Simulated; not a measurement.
# GdZn, a composed functional +U: a self-consistent calculation at fixed positions

Program: an electronic-structure code (development build), plane waves with its own PAW datasets. The cell matches entry 1522091 of the Crystallography Open Database, at 0.998 times its volume per atom.

## Input

Lengths are in Å, energies in eV and positions fractional. Keys for the starting density, mixing and convergence are left out.

```yaml
crystal:
  lattice:
    - [3.61492565, 0.0, 0.0]
    - [0.0, 3.61492565, 0.0]
    - [0.0, 0.0, 3.61492565]
  atoms:
    - { symbol: Gd, position: [0.0, 0.0, 0.0] }
    - { symbol: Zn, position: [0.5, 0.5, 0.5] }
kpoints:
  mp_grid: { grid: [5, 5, 5], shift: [0.5, 0.5, 0.5] }
magnetization:
  spin_polarized: false
scf:
  occupations: { method: fermi_dirac, width: 0.0716 }
hamiltonian:
  pseudopotentials: { kind: paw }
  xc:
    exchange: { pbe: { weight: 1.0, kappa: 0.615, mu: 0.1084 } }
    correlation: pbe
  hubbard:
    projectors: all-electron-ortho-atomic
    sites: [{ species: Gd, l: f, u_eff: 7.06 }]
basis:
  ecutwfc: 420
```

## Result

- Free energy: -12453.7665 eV per cell, -6226.8833 eV per atom (its zero depends on the PAW datasets)
- Energy extrapolated to zero smearing: -12453.7571 eV per cell
- Valence electrons: 30
- k-points at the start of the run: 63 (the crystal's symmetry wasn't imposed)
- Spin: not polarised

Electrons near each atom are the smooth valence density's integral over a sphere (radii in Å: Gd 1.40, Zn 1.40). The spheres may overlap, only waves up to 11 Å⁻¹ are summed, and the values aren't ionic charges.

| Atom | Electrons |
|---|---|
| Gd 1 | 16.06 |
| Zn 2 | 11.14 |

Eigenvalues of the Hubbard occupation matrices (for one spin):

- Gd 1 4f: 0.00 0.00 0.00 0.98 0.98 0.99 0.99

Long-wave Fourier components of the smooth valence density, as its integral over the cell times exp(-iG·r), in electrons:

| h k l | d, Å | Re | Im |
|---|---|---|---|
| 0 0 1 | 3.615 | 2.92 | 0.00 |
| 0 1 0 | 3.615 | 2.92 | 0.00 |
| 1 0 0 | 3.615 | 2.92 | 0.00 |
| 0 1 1 | 2.556 | 16.8 | 0.00 |
| 0 1 -1 | 2.556 | 16.8 | 0.00 |
| 1 0 1 | 2.556 | 16.8 | 0.00 |
| 1 0 -1 | 2.556 | 16.8 | 0.00 |
| 1 1 0 | 2.556 | 16.8 | 0.00 |
| 1 -1 0 | 2.556 | 16.8 | 0.00 |
| 1 1 1 | 2.087 | 0.68 | 0.00 |
| 1 1 -1 | 2.087 | 0.68 | 0.00 |
| 1 -1 1 | 2.087 | 0.68 | 0.00 |
| 1 -1 -1 | 2.087 | 0.68 | 0.00 |
| 0 0 2 | 1.808 | 11.5 | 0.00 |

This state isn't known to be the ground state.
